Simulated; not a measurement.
# CuSmO2, r2SCAN +U: a self-consistent calculation at fixed positions

Program: an electronic-structure code (development build), plane waves with its own PAW datasets. The cell matches entry 9008172 of the Crystallography Open Database, at 0.988 times its volume per atom.

## Input

Lengths are in Å, energies in eV and positions fractional. Keys for the starting density, mixing and convergence are left out.

```yaml
crystal:
  lattice:
    - [1.822503, 3.156666, 0.0]
    - [-1.822503, 3.156666, 0.0]
    - [0.0, -2.104444, 5.670007]
  atoms:
    - { symbol: Cu, position: [0.0, 0.0, 0.0], spin: 1.0 }
    - { symbol: Sm, position: [0.5, 0.5, 0.5], spin: 5.0 }
    - { symbol: O, position: [0.108, 0.108, 0.324] }
    - { symbol: O, position: [0.892, 0.892, 0.676] }
kpoints:
  mp_grid: { grid: [6, 6, 3], shift: [0.0, 0.0, 0.0] }
magnetization:
  spin_polarized: true
scf:
  occupations: { method: tetrahedron }
hamiltonian:
  pseudopotentials: { kind: paw }
  xc: r2scan
  hubbard:
    projectors: all-electron-ortho-atomic
    sites:
      - { species: Cu, l: d, u_eff: 1.28 }
      - { species: Sm, l: f, u_eff: 3.27 }
    double_counting: amf
basis:
  ecutwfc: 500
```

## Result

- Free energy: -16033.4962 eV per cell, -4008.3741 eV per atom (its zero depends on the PAW datasets)
- Valence electrons: 47
- k-points at the start of the run: 34
- Spin: collinear
- Total spin moment of the cell: about 1.0 μB

Electrons near each atom are the smooth valence density's integral over a sphere (radii in Å: Cu 1.40, Sm 1.40, O 0.95). The spheres may overlap, only waves up to 11 Å⁻¹ are summed, and the values aren't ionic charges. The spin moments are the program's own, from other spheres that don't overlap.

| Atom | Electrons | Spin moment, μB |
|---|---|---|
| Cu 1 | 18.95 | 0.00 |
| Sm 2 | 13.70 | 0.96 |
| O 3 | 5.76 | 0.01 |
| O 4 | 5.76 | 0.01 |

Long-wave Fourier components of the smooth valence density, as its integral over the cell times exp(-iG·r), in electrons:

| h k l | d, Å | Re | Im |
|---|---|---|---|
| 0 0 1 | 5.670 | -0.57 | 0.00 |
| 1 0 0 | 3.104 | 13.1 | 0.00 |
| 0 1 0 | 3.104 | 13.1 | 0.00 |
| 1 1 -1 | 3.104 | 13.1 | 0.00 |
| 0 1 -1 | 2.959 | 24.9 | 0.00 |
| 1 0 -1 | 2.959 | 24.9 | 0.00 |
| 1 1 0 | 2.959 | 24.9 | 0.00 |
| 0 0 2 | 2.835 | 17.2 | 0.00 |
| 1 0 1 | 2.535 | 13.3 | 0.00 |
| 1 1 -2 | 2.535 | 13.3 | 0.00 |
| 0 1 1 | 2.535 | 13.3 | 0.00 |
| 0 1 -2 | 2.314 | -0.86 | 0.00 |
| 1 0 -2 | 2.314 | -0.86 | 0.00 |
| 1 1 1 | 2.314 | -0.82 | 0.00 |

This state isn't known to be the ground state. An open f shell has many self-consistent states, and a run often ends in a higher one.
